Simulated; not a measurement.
# KNdS2, r2SCAN: a self-consistent calculation at fixed positions

Program: an electronic-structure code (development build), plane waves with its own PAW datasets. The cell is disordered. It was generated, and needn't be a real material.

## Input

Lengths are in Å, energies in eV and positions fractional. Keys for the starting density, mixing and convergence are left out.

```yaml
crystal:
  lattice:
    - [4.85761, 0.943558, 0.672672]
    - [-0.412744, 5.337027, -0.41299]
    - [-0.381643, 0.128416, 4.1807]
  atoms:
    - { symbol: K, position: [0.491695, 0.608634, 0.204201] }
    - { symbol: Nd, position: [0.949626, 0.886736, 0.710378] }
    - { symbol: S, position: [0.217638, 0.345576, 0.705966] }
    - { symbol: S, position: [0.99613, 0.268697, 0.228691] }
kpoints:
  mp_grid: { grid: [4, 4, 4], shift: [0.5, 0.0, 0.5] }
magnetization:
  spin_polarized: false
scf:
  occupations: { method: gaussian, width: 0.0982 }
  lower_state_search: standard
hamiltonian:
  pseudopotentials: { kind: paw }
  xc: r2scan
basis:
  ecutwfc: 500
```

## Result

- Free energy: -10697.7626 eV per cell, -2674.4406 eV per atom (its zero depends on the PAW datasets)
- Energy extrapolated to zero smearing: -10697.7207 eV per cell
- Valence electrons: 35
- k-points at the start of the run: 32
- Spin: not polarised

Electrons near each atom are the smooth valence density's integral over a sphere (radii in Å: K 1.40, Nd 1.40, S 1.32). The spheres may overlap, only waves up to 11 Å⁻¹ are summed, and the values aren't ionic charges.

| Atom | Electrons |
|---|---|
| K 1 | 7.93 |
| Nd 2 | 11.54 |
| S 3 | 5.33 |
| S 4 | 5.31 |

Long-wave Fourier components of the smooth valence density, as its integral over the cell times exp(-iG·r), in electrons:

| h k l | d, Å | Re | Im |
|---|---|---|---|
| 0 1 0 | 5.335 | -0.78 | 2.72 |
| 1 0 0 | 4.960 | 8.12 | -1.52 |
| 0 0 1 | 4.190 | -1.00 | 2.54 |
| 1 1 0 | 3.839 | 5.66 | 1.52 |
| 1 -1 0 | 3.456 | 13.1 | 6.36 |
| 0 1 -1 | 3.369 | -0.15 | -8.14 |
| 1 0 1 | 3.293 | -2.38 | 9.72 |
| 0 1 1 | 3.226 | -3.99 | 8.00 |
| 1 0 -1 | 3.116 | -3.36 | -8.97 |
| 1 1 1 | 2.846 | -10.2 | -5.23 |
| 1 1 -1 | 2.815 | 11.8 | -0.18 |
| 1 -1 1 | 2.760 | 5.01 | 5.09 |
| 0 2 0 | 2.668 | -0.88 | 3.49 |
| 1 -1 -1 | 2.582 | -6.05 | -2.03 |

This state isn't known to be the ground state.
